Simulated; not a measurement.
# S4GaInNa, PBE: a self-consistent calculation at fixed positions

Program: an electronic-structure code (development build), plane waves with its own PAW datasets. The cell is a crystal's, with a point defect. It was generated, and needn't be a real material.

## Input

Lengths are in Å, energies in eV and positions fractional. Keys for the starting density, mixing and convergence are left out.

```yaml
crystal:
  lattice:
    - [3.998815, 0.091031, 0.015878]
    - [-1.920572, 3.355282, -0.029517]
    - [0.051609, -0.080986, 12.416976]
  atoms:
    - { symbol: S, position: [0.990407, 0.020884, 0.342762] }
    - { symbol: S, position: [0.311934, 0.605519, 0.108176] }
    - { symbol: Ga, position: [0.311013, 0.737683, 0.285002] }
    - { symbol: In, position: [0.304988, 0.717838, 0.785244] }
    - { symbol: S, position: [0.906853, 0.960149, 0.545172] }
    - { symbol: Na, position: [0.698762, 0.31965, 0.914845] }
    - { symbol: S, position: [0.377497, 0.743328, 0.612736] }
kpoints:
  mp_grid: { grid: [5, 5, 2], shift: [0.0, 0.0, 0.5] }
magnetization:
  spin_polarized: false
scf:
  occupations: { method: fermi_dirac }
  lower_state_search: "off"
hamiltonian:
  pseudopotentials: { kind: paw }
  xc: pbe
total_charge: 1
basis:
  ecutwfc: 420
```

## Result

- Free energy: -14478.8908 eV per cell, -2068.4130 eV per atom (its zero depends on the PAW datasets)
- Energy extrapolated to zero smearing: -14478.8083 eV per cell
- Valence electrons: 58
- k-points at the start of the run: 25
- Spin: not polarised

Electrons near each atom are the smooth valence density's integral over a sphere (radii in Å: S 1.32, Ga 1.40, In 1.40, Na 1.40). The spheres may overlap, only waves up to 11 Å⁻¹ are summed, and the values aren't ionic charges.

| Atom | Electrons |
|---|---|
| S 1 | 5.31 |
| S 2 | 5.02 |
| Ga 3 | 12.08 |
| In 4 | 11.62 |
| S 5 | 5.23 |
| Na 6 | 8.32 |
| S 7 | 5.55 |

Long-wave Fourier components of the smooth valence density, as its integral over the cell times exp(-iG·r), in electrons:

| h k l | d, Å | Re | Im |
|---|---|---|---|
| 0 0 1 | 12.416 | -0.92 | 1.22 |
| 0 0 2 | 6.208 | -12.6 | 8.81 |
| 0 0 3 | 4.139 | 1.64 | 10.1 |
| 1 0 0 | 3.516 | -6.34 | -13.6 |
| 0 1 0 | 3.398 | -1.96 | 16.7 |
| 1 0 1 | 3.383 | -10.2 | 0.51 |
| 1 0 -1 | 3.382 | 0.00 | 6.55 |
| 1 -1 0 | 3.377 | -17.6 | 10.6 |
| 0 1 -1 | 3.288 | -12.0 | -4.23 |
| 1 -1 1 | 3.270 | -4.43 | -8.28 |
| 0 1 1 | 3.267 | -5.29 | -9.49 |
| 1 -1 -1 | 3.247 | -10.3 | -1.18 |
| 0 0 4 | 3.104 | 1.06 | -13.8 |
| 1 0 2 | 3.060 | 2.34 | 17.4 |

This state isn't known to be the ground state.
